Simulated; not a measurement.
# CH4, a composed functional: a self-consistent calculation at fixed positions

Program: an electronic-structure code (development build), plane waves with its own PAW datasets. The system is an isolated atom, molecule or cluster in a periodic box.

## Input

Lengths are in Å, energies in eV and positions fractional. Keys for the starting density, mixing and convergence are left out.

```yaml
crystal:
  lattice:
    - [9.700106, 0.0, 0.0]
    - [0.0, 9.469861, 0.0]
    - [0.0, 0.0, 9.515456]
  atoms:
    - { symbol: C, position: [0.503313721, 0.519939311, 0.528633235] }
    - { symbol: H, position: [0.590635109, 0.580682048, 0.562473686] }
    - { symbol: H, position: [0.51036966, 0.419317952, 0.582691297] }
    - { symbol: H, position: [0.409364891, 0.568810657, 0.560536364] }
    - { symbol: H, position: [0.509134817, 0.508004258, 0.417308703] }
kpoints:
  mp_grid: { grid: [1, 1, 1], shift: [0, 0, 0] }
magnetization:
  spin_polarized: false
scf:
  occupations: { method: fermi_dirac, width: 0.0854 }
hamiltonian:
  pseudopotentials: { kind: paw }
  xc: { preset: r2scan0, exx: 0.376 }
basis:
  ecutwfc: 500
```

## Result

- Free energy: -316.5527 eV per cell, -63.3105 eV per atom (its zero depends on the PAW datasets)
- Valence electrons: 8
- k-points at the start of the run: 1
- Spin: not polarised

Electrons near each atom are the smooth valence density's integral over a sphere (radii in Å: C 1.06, H 0.66). The spheres may overlap, only waves up to 11 Å⁻¹ are summed, and the values aren't ionic charges.

| Atom | Electrons |
|---|---|
| C 1 | 4.69 |
| H 2 | 0.90 |
| H 3 | 0.88 |
| H 4 | 0.91 |
| H 5 | 0.91 |

Long-wave Fourier components of the smooth valence density, as its integral over the cell times exp(-iG·r), in electrons:

| h k l | d, Å | Re | Im |
|---|---|---|---|
| 1 0 0 | 9.700 | -7.35 | 0.19 |
| 0 0 1 | 9.515 | -7.19 | 1.39 |
| 0 1 0 | 9.470 | -7.27 | 0.92 |
| 1 0 1 | 6.793 | 6.58 | -1.40 |
| 1 0 -1 | 6.793 | 6.63 | 1.07 |
| 1 1 0 | 6.776 | 6.68 | -0.93 |
| 1 -1 0 | 6.776 | 6.71 | 0.60 |
| 0 1 1 | 6.712 | 6.39 | -2.06 |
| 0 1 -1 | 6.712 | 6.69 | 0.35 |
| 1 1 1 | 5.520 | -5.89 | 1.92 |
| 1 1 -1 | 5.520 | -6.14 | -0.21 |
| 1 -1 1 | 5.520 | -6.14 | 0.49 |
| 1 -1 -1 | 5.520 | -5.96 | -1.65 |
| 2 0 0 | 4.850 | 5.71 | -0.34 |

This state isn't known to be the ground state.
